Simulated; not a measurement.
# O6F2Be4B2H, PBE: a self-consistent calculation at fixed positions

Program: an electronic-structure code (development build), plane waves with its own PAW datasets. The cell is a crystal's, with a point defect. It was generated, and needn't be a real material.

## Input

Lengths are in Å, energies in eV and positions fractional. Keys for the starting density, mixing and convergence are left out.

```yaml
crystal:
  lattice:
    - [3.83053, 2.176275, 0.006009]
    - [3.853338, -2.21577, -0.006549]
    - [2.554493, -0.03665, -8.365615]
  atoms:
    - { symbol: O, position: [0.071296, 0.950215, 0.2543] }
    - { symbol: O, position: [0.946527, 0.039309, 0.751868] }
    - { symbol: F, position: [0.512547, 0.008505, 0.988732] }
    - { symbol: F, position: [0.96826, 0.512972, 0.495956] }
    - { symbol: Be, position: [0.419057, 0.936861, 0.16927] }
    - { symbol: Be, position: [0.058401, 0.559988, 0.325158] }
    - { symbol: Be, position: [0.597787, 0.045994, 0.820736] }
    - { symbol: Be, position: [0.929631, 0.43153, 0.698909] }
    - { symbol: B, position: [0.717947, 0.270577, 0.252016] }
    - { symbol: B, position: [0.248753, 0.780215, 0.75664] }
    - { symbol: O, position: [0.556197, 0.734854, 0.742069] }
    - { symbol: O, position: [0.258902, 0.417037, 0.750314] }
    - { symbol: O, position: [0.406204, 0.273161, 0.247016] }
    - { symbol: O, position: [0.753822, 0.540316, 0.24012] }
    - { symbol: H, position: [0.003916, 0.754026, 0.043524] }
kpoints:
  mp_grid: { grid: [5, 5, 2], shift: [0.0, 0.0, 0.5] }
magnetization:
  spin_polarized: false
scf:
  occupations: { method: fermi_dirac }
  lower_state_search: "off"
hamiltonian:
  pseudopotentials: { kind: paw }
  xc: pbe
basis:
  ecutwfc: 420
```

## Result

- Free energy: -5732.5166 eV per cell, -382.1678 eV per atom (its zero depends on the PAW datasets)
- Energy extrapolated to zero smearing: -5732.4659 eV per cell
- Valence electrons: 65
- k-points at the start of the run: 25
- Spin: not polarised

Electrons near each atom are the smooth valence density's integral over a sphere (radii in Å: O 0.95, F 0.96, Be 1.31, B 1.15, H 0.66). The spheres may overlap, only waves up to 11 Å⁻¹ are summed, and the values aren't ionic charges.

| Atom | Electrons |
|---|---|
| O 1 | 5.94 |
| O 2 | 6.17 |
| F 3 | 6.88 |
| F 4 | 6.84 |
| Be 5 | 4.87 |
| Be 6 | 5.33 |
| Be 7 | 5.74 |
| Be 8 | 4.66 |
| B 9 | 5.48 |
| B 10 | 5.95 |
| O 11 | 6.12 |
| O 12 | 5.87 |
| O 13 | 5.99 |
| O 14 | 6.06 |
| H 15 | 0.48 |

Long-wave Fourier components of the smooth valence density, as the integral over the cell of the density times exp(-iG·r), in electrons:

| h k l | d, Å | Re | Im |
|---|---|---|---|
| 0 0 1 | 8.365 | 1.27 | 0.19 |
| 0 0 2 | 4.183 | -24.3 | 0.18 |
| 1 1 1 | 3.797 | -0.67 | 1.88 |
| 0 1 0 | 3.784 | -0.73 | 0.01 |
| 1 0 0 | 3.756 | 0.71 | -0.01 |
| 1 1 0 | 3.674 | -7.86 | -0.25 |
| 0 1 1 | 3.668 | 7.56 | 1.54 |
| 1 0 1 | 3.628 | -8.62 | -1.73 |
| 1 1 2 | 3.275 | -17.5 | 1.25 |
| 0 1 -1 | 3.262 | 16.7 | -2.13 |
| 1 0 -1 | 3.256 | -14.5 | 0.59 |
| 1 1 -1 | 3.052 | 0.62 | 2.28 |
| 0 1 2 | 3.051 | 1.33 | 2.97 |
| 1 0 2 | 3.020 | 0.94 | 3.13 |

This state isn't known to be the ground state.
